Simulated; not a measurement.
# Mg2Pb2Li4, r2SCAN: a self-consistent calculation at fixed positions

Program: an electronic-structure code (development build), plane waves with its own PAW datasets. The cell is strained, with displaced atoms. It was generated, and needn't be a real material.

## Input

Lengths are in Å, energies in eV and positions fractional. Keys for the starting density, mixing and convergence are left out.

```yaml
crystal:
  lattice:
    - [-3.387521, 0.005973, 3.396889]
    - [3.377541, -0.00662, 3.386909]
    - [-0.012593, 6.77613, -0.000646]
  atoms:
    - { symbol: Mg, position: [0.980858, 0.9749, 0.997236] }
    - { symbol: Mg, position: [0.475231, 0.477501, 0.471657] }
    - { symbol: Pb, position: [0.964159, 0.988972, 0.479753] }
    - { symbol: Pb, position: [0.461043, 0.51772, 0.031039] }
    - { symbol: Li, position: [0.923542, 0.553841, 0.230454] }
    - { symbol: Li, position: [0.508993, 0.878847, 0.714872] }
    - { symbol: Li, position: [0.034173, 0.582395, 0.697127] }
    - { symbol: Li, position: [0.531123, 0.999205, 0.246955] }
kpoints:
  mp_grid: { grid: [4, 4, 3], shift: [0.0, 0.5, 0.5] }
magnetization:
  spin_polarized: false
scf:
  occupations: { method: fermi_dirac }
  lower_state_search: "off"
hamiltonian:
  pseudopotentials: { kind: paw }
  xc: r2scan
basis:
  ecutwfc: 500
```

## Result

- Free energy: -28516.1396 eV per cell, -3564.5175 eV per atom (its zero depends on the PAW datasets)
- Energy extrapolated to zero smearing: -28516.1063 eV per cell
- Valence electrons: 60
- k-points at the start of the run: 24
- Spin: not polarised

Electrons near each atom are the smooth valence density's integral over a sphere (radii in Å: Mg 1.40, Pb 1.40, Li 1.40). The spheres may overlap, only waves up to 11 Å⁻¹ are summed, and the values aren't ionic charges.

| Atom | Electrons |
|---|---|
| Mg 1 | 8.80 |
| Mg 2 | 8.87 |
| Pb 3 | 12.21 |
| Pb 4 | 12.18 |
| Li 5 | 2.91 |
| Li 6 | 2.77 |
| Li 7 | 2.84 |
| Li 8 | 2.88 |

Long-wave Fourier components of the smooth valence density, as the integral over the cell of the density times exp(-iG·r), in electrons:

| h k l | d, Å | Re | Im |
|---|---|---|---|
| 0 0 1 | 6.776 | -1.04 | -5.57 |
| 1 0 0 | 4.797 | -0.20 | 0.70 |
| 0 1 0 | 4.783 | -0.21 | 5.70 |
| 1 0 1 | 3.920 | -1.59 | 0.25 |
| 0 1 -1 | 3.913 | -1.59 | 0.39 |
| 1 0 -1 | 3.911 | -4.25 | -4.20 |
| 0 1 1 | 3.903 | -4.88 | 3.86 |
| 1 1 0 | 3.392 | 23.9 | 7.97 |
| 0 0 2 | 3.388 | 23.1 | -0.88 |
| 1 -1 0 | 3.382 | 24.6 | 3.87 |
| 1 1 -1 | 3.033 | -0.11 | 1.04 |
| 1 1 1 | 3.033 | 1.67 | -3.91 |
| 1 -1 1 | 3.031 | -0.78 | -2.53 |
| 1 -1 -1 | 3.022 | 1.38 | 4.04 |

This state isn't known to be the ground state.
